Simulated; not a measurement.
# V2As2Na2O10, PBEsol: a self-consistent calculation at fixed positions

Program: an electronic-structure code (development build), plane waves with its own PAW datasets. The cell is a known structure type with other elements put in, then strained and with its atoms displaced. It was generated, and needn't be a real material.

## Input

Lengths are in Å, energies in eV and positions fractional. Keys for the starting density, mixing and convergence are left out.

```yaml
crystal:
  lattice:
    - [6.494795, 0.089535, -0.014172]
    - [0.116065, 8.559443, -0.314062]
    - [-3.034696, -0.280704, 6.494329]
  atoms:
    - { symbol: V, position: [0.735126, 0.282219, 0.024556] }
    - { symbol: V, position: [0.248205, 0.756595, 0.978324] }
    - { symbol: As, position: [0.245046, 0.430233, 0.239674] }
    - { symbol: As, position: [0.728128, 0.935238, 0.75597] }
    - { symbol: Na, position: [0.242188, 0.39811, 0.710567] }
    - { symbol: Na, position: [0.754827, 0.915973, 0.288474] }
    - { symbol: O, position: [0.745747, 0.168989, 0.746376] }
    - { symbol: O, position: [0.27405, 0.692456, 0.260242] }
    - { symbol: O, position: [0.840857, 0.033588, 0.103691] }
    - { symbol: O, position: [0.13454, 0.53887, 0.844848] }
    - { symbol: O, position: [0.027847, 0.329277, 0.067983] }
    - { symbol: O, position: [0.938616, 0.821316, 0.919709] }
    - { symbol: O, position: [0.634267, 0.454343, 0.871707] }
    - { symbol: O, position: [0.368362, 0.933837, 0.133088] }
    - { symbol: O, position: [0.438911, 0.168099, 0.918577] }
    - { symbol: O, position: [0.570162, 0.666614, 0.132833] }
kpoints:
  mp_grid: { grid: [3, 2, 3], shift: [0.0, 0.0, 0.5] }
magnetization:
  spin_polarized: false
scf:
  occupations: { method: methfessel_paxton, width: 0.023 }
  lower_state_search: "off"
hamiltonian:
  pseudopotentials: { kind: paw }
  xc: pbesol
total_charge: 1
basis:
  ecutwfc: 420
```

## Result

- Free energy: -23940.5359 eV per cell, -1496.2835 eV per atom (its zero depends on the PAW datasets)
- Energy extrapolated to zero smearing: -23940.5349 eV per cell
- Valence electrons: 133
- k-points at the start of the run: 10
- Spin: not polarised

Electrons near each atom are the smooth valence density's integral over a sphere (radii in Å: V 1.40, As 1.40, Na 1.40, O 0.95). The spheres may overlap, only waves up to 11 Å⁻¹ are summed, and the values aren't ionic charges.

| Atom | Electrons |
|---|---|
| V 1 | 12.64 |
| V 2 | 12.70 |
| As 3 | 14.37 |
| As 4 | 14.28 |
| Na 5 | 8.83 |
| Na 6 | 8.49 |
| O 7 | 5.40 |
| O 8 | 5.33 |
| O 9 | 5.37 |
| O 10 | 5.46 |
| O 11 | 5.78 |
| O 12 | 5.66 |
| O 13 | 5.40 |
| O 14 | 5.45 |
| O 15 | 5.32 |
| O 16 | 5.29 |

Long-wave Fourier components of the smooth valence density, as its integral over the cell times exp(-iG·r), in electrons:

| h k l | d, Å | Re | Im |
|---|---|---|---|
| 0 1 0 | 8.540 | -0.92 | 0.44 |
| 0 0 1 | 6.475 | 54.0 | 0.06 |
| 1 0 0 | 5.878 | -3.21 | 1.95 |
| 1 0 -1 | 5.729 | 16.8 | 0.35 |
| 0 1 -1 | 5.352 | -8.51 | -6.13 |
| 0 1 1 | 4.986 | 6.97 | 4.33 |
| 1 1 -1 | 4.892 | 32.9 | 0.63 |
| 1 -1 0 | 4.856 | -12.5 | 37.8 |
| 1 1 0 | 4.827 | 7.30 | 36.3 |
| 1 -1 -1 | 4.633 | -29.7 | -3.74 |
| 0 2 0 | 4.270 | 1.96 | 29.1 |
| 0 2 -1 | 3.691 | -17.0 | 2.42 |
| 1 0 1 | 3.648 | -13.6 | 3.38 |
| 1 0 -2 | 3.542 | 5.36 | 0.45 |

This state isn't known to be the ground state.
